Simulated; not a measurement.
# Li2S2Rb2, a composed functional: a self-consistent calculation at fixed positions

Program: an electronic-structure code (development build), plane waves with its own PAW datasets. The cell is strained, with displaced atoms. It was generated, and needn't be a real material.

## Input

Lengths are in Å, energies in eV and positions fractional. Keys for the starting density, mixing and convergence are left out.

```yaml
crystal:
  lattice:
    - [4.207024, 0.087018, 0.015834]
    - [0.087018, 4.369808, -0.02044]
    - [0.025966, -0.03352, 7.387704]
  atoms:
    - { symbol: Li, position: [0.025431, 0.000886, 0.013489] }
    - { symbol: Li, position: [0.509902, 0.48901, 0.005324] }
    - { symbol: S, position: [0.007112, 0.500505, 0.177462] }
    - { symbol: S, position: [0.501509, 0.998225, 0.813294] }
    - { symbol: Rb, position: [0.001501, 0.490965, 0.656674] }
    - { symbol: Rb, position: [0.495073, 0.997475, 0.343534] }
kpoints:
  mp_grid: { grid: [3, 3, 1], shift: [0, 0, 0] }
magnetization:
  spin_polarized: false
scf:
  occupations: { method: fermi_dirac }
hamiltonian:
  pseudopotentials: { kind: paw }
  xc: { preset: r2scan0, exx: 0.336 }
basis:
  ecutwfc: 500
```

## Result

The hybrid ran on the mesh above. Its free energy and density were then corrected to a 4×4×3 mesh, by adding the change that an r2SCAN run showed between the two meshes.

- Free energy: -8784.9126 eV per cell, -1464.1521 eV per atom (its zero depends on the PAW datasets)
- Valence electrons: 36
- k-points at the start of the run: 5
- Spin: not polarised

Electrons near each atom are the smooth valence density's integral over a sphere (radii in Å: Li 1.40, S 1.32, Rb 1.40). The spheres may overlap, only waves up to 11 Å⁻¹ are summed, and the values aren't ionic charges.

| Atom | Electrons |
|---|---|
| Li 1 | 2.80 |
| Li 2 | 2.81 |
| S 3 | 5.39 |
| S 4 | 5.36 |
| Rb 5 | 7.49 |
| Rb 6 | 7.50 |

Long-wave Fourier components of the smooth valence density, as the integral over the cell of the density times exp(-iG·r), in electrons:

| h k l | d, Å | Re | Im |
|---|---|---|---|
| 0 0 1 | 7.387 | 1.41 | -0.13 |
| 0 1 0 | 4.367 | 0.01 | -0.35 |
| 1 0 0 | 4.204 | -0.02 | -0.60 |
| 0 1 -1 | 3.775 | -0.49 | 1.99 |
| 0 1 1 | 3.744 | 0.08 | -2.02 |
| 0 0 2 | 3.694 | -4.92 | -0.77 |
| 1 0 1 | 3.666 | -0.13 | 1.70 |
| 1 0 -1 | 3.642 | 0.45 | -1.98 |
| 1 1 0 | 3.092 | -10.7 | -0.57 |
| 1 -1 0 | 2.969 | -9.90 | -0.15 |
| 1 1 -1 | 2.853 | 5.88 | 0.23 |
| 1 1 1 | 2.851 | 6.05 | -0.29 |
| 0 1 -2 | 2.833 | 0.06 | -10.7 |
| 0 1 2 | 2.807 | -0.49 | 10.3 |

This state isn't known to be the ground state.
